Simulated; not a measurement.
# C8Sc6Pt2, a composed functional: a self-consistent calculation at fixed positions

Program: an electronic-structure code (development build), plane waves with its own PAW datasets. The cell is disordered. It was generated, and needn't be a real material.

## Input

Lengths are in Å, energies in eV and positions fractional. Keys for the starting density, mixing and convergence are left out.

```yaml
crystal:
  lattice:
    - [6.00186, 1.127907, 0.046015]
    - [0.554565, 5.709988, -0.354939]
    - [-0.047158, 0.52594, 6.360356]
  atoms:
    - { symbol: C, position: [0.8908, 0.459836, 0.020454] }
    - { symbol: C, position: [0.443583, 0.067569, 0.574668] }
    - { symbol: C, position: [0.398137, 0.492372, 0.539584] }
    - { symbol: C, position: [0.322655, 0.846094, 0.477424] }
    - { symbol: C, position: [0.97761, 0.319303, 0.781685] }
    - { symbol: C, position: [0.238738, 0.323673, 0.670085] }
    - { symbol: C, position: [0.25517, 0.149852, 0.909537] }
    - { symbol: C, position: [0.058544, 0.939474, 0.778592] }
    - { symbol: Sc, position: [0.010005, 0.685327, 0.511646] }
    - { symbol: Sc, position: [0.627962, 0.600266, 0.2871] }
    - { symbol: Sc, position: [0.613072, 0.26976, 0.810958] }
    - { symbol: Sc, position: [0.880169, 0.914836, 0.102778] }
    - { symbol: Sc, position: [0.425167, 0.203143, 0.225284] }
    - { symbol: Sc, position: [0.00196, 0.189563, 0.436468] }
    - { symbol: Pt, position: [0.202265, 0.540762, 0.942433] }
    - { symbol: Pt, position: [0.615207, 0.73625, 0.729309] }
kpoints:
  mp_grid: { grid: [3, 3, 3], shift: [0.0, 0.5, 0.5] }
magnetization:
  spin_polarized: false
scf:
  occupations: { method: fermi_dirac }
  lower_state_search: "off"
hamiltonian:
  pseudopotentials: { kind: paw }
  xc: { exchange: { rpbe: 0.61, b88: 0.39 }, correlation: pbe }
basis:
  ecutwfc: 420
```

## Result

- Free energy: -39936.3630 eV per cell, -2496.0227 eV per atom (its zero depends on the PAW datasets)
- Energy extrapolated to zero smearing: -39936.1742 eV per cell
- Valence electrons: 134
- k-points at the start of the run: 14
- Spin: not polarised

Electrons near each atom are the smooth valence density's integral over a sphere (radii in Å: C 1.06, Sc 1.40, Pt 1.40). The spheres may overlap, only waves up to 11 Å⁻¹ are summed, and the values aren't ionic charges.

| Atom | Electrons |
|---|---|
| C 1 | 3.60 |
| C 2 | 3.76 |
| C 3 | 3.66 |
| C 4 | 3.63 |
| C 5 | 3.78 |
| C 6 | 4.05 |
| C 7 | 3.59 |
| C 8 | 3.42 |
| Sc 9 | 9.90 |
| Sc 10 | 9.78 |
| Sc 11 | 9.90 |
| Sc 12 | 9.73 |
| Sc 13 | 9.76 |
| Sc 14 | 9.80 |
| Pt 15 | 17.32 |
| Pt 16 | 17.00 |

Long-wave Fourier components of the smooth valence density, as its integral over the cell times exp(-iG·r), in electrons:

| h k l | d, Å | Re | Im |
|---|---|---|---|
| 0 0 1 | 6.381 | 1.07 | 16.3 |
| 1 0 0 | 5.866 | -1.75 | -2.17 |
| 0 1 0 | 5.521 | -13.8 | 4.40 |
| 1 1 0 | 4.729 | -9.29 | 7.91 |
| 1 0 1 | 4.341 | 3.31 | -6.67 |
| 1 0 -1 | 4.296 | 0.05 | 1.74 |
| 0 1 1 | 4.208 | -12.0 | -10.3 |
| 0 1 -1 | 4.142 | -1.21 | 2.22 |
| 1 1 1 | 3.840 | 1.85 | 15.9 |
| 1 1 -1 | 3.760 | -1.32 | 22.0 |
| 1 -1 0 | 3.558 | 13.5 | 4.48 |
| 0 0 2 | 3.190 | -2.61 | 6.42 |
| 1 -1 -1 | 3.112 | 6.99 | 10.4 |
| 1 -1 1 | 3.102 | -13.3 | -1.78 |

This state isn't known to be the ground state.
